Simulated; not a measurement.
# Sr2As2Br2, PBE: a self-consistent calculation at fixed positions

Program: an electronic-structure code (development build), plane waves with its own PAW datasets. The cell is a known structure type with other elements put in, at an estimated volume. It was generated, and needn't be a real material.

## Input

Lengths are in Å, energies in eV and positions fractional. Keys for the starting density, mixing and convergence are left out.

```yaml
crystal:
  lattice:
    - [4.600058, 0.0, 0.0]
    - [0.0, 4.600058, 0.0]
    - [0.0, 0.0, 7.883033]
  atoms:
    - { symbol: Sr, position: [0.0, 0.5, 0.155] }
    - { symbol: Sr, position: [0.5, 0.0, 0.845] }
    - { symbol: As, position: [0.0, 0.0, 0.0] }
    - { symbol: As, position: [0.5, 0.5, 0.0] }
    - { symbol: Br, position: [0.0, 0.5, 0.68] }
    - { symbol: Br, position: [0.5, 0.0, 0.32] }
kpoints:
  mp_grid: { grid: [4, 4, 3], shift: [0.5, 0.5, 0.5] }
magnetization:
  spin_polarized: false
scf:
  occupations: { method: gaussian, width: 0.0146 }
  lower_state_search: "off"
hamiltonian:
  pseudopotentials: { kind: paw }
  xc: pbe
basis:
  ecutwfc: 420
```

## Result

- Free energy: -22367.4412 eV per cell, -3727.9069 eV per atom (its zero depends on the PAW datasets)
- Energy extrapolated to zero smearing: -22367.4392 eV per cell
- Valence electrons: 64
- k-points at the start of the run: 6
- Spin: not polarised

Electrons near each atom are the smooth valence density's integral over a sphere (radii in Å: Sr 1.40, As 1.40, Br 1.40). The spheres may overlap, only waves up to 11 Å⁻¹ are summed, and the values aren't ionic charges.

| Atom | Electrons |
|---|---|
| Sr 1 | 8.44 |
| Sr 2 | 8.44 |
| As 3 | 14.23 |
| As 4 | 14.23 |
| Br 5 | 6.00 |
| Br 6 | 6.00 |

Long-wave Fourier components of the smooth valence density, as its integral over the cell times exp(-iG·r), in electrons:

| h k l | d, Å | Re | Im |
|---|---|---|---|
| 0 0 1 | 7.883 | 32.5 | 0.00 |
| 0 1 1 | 3.973 | 0.00 | 2.33 |
| 0 1 -1 | 3.973 | 0.00 | -2.33 |
| 1 0 1 | 3.973 | 0.00 | -2.33 |
| 1 0 -1 | 3.973 | 0.00 | 2.33 |
| 0 0 2 | 3.942 | 13.8 | 0.00 |
| 1 1 0 | 3.253 | 4.50 | 0.00 |
| 1 -1 0 | 3.253 | 4.50 | 0.00 |
| 1 1 1 | 3.007 | 17.3 | 0.00 |
| 1 1 -1 | 3.007 | 17.3 | 0.00 |
| 1 -1 1 | 3.007 | 17.3 | 0.00 |
| 1 -1 -1 | 3.007 | 17.3 | 0.00 |
| 0 1 2 | 2.993 | 0.00 | 13.1 |
| 0 1 -2 | 2.993 | 0.00 | -13.1 |

This state isn't known to be the ground state.
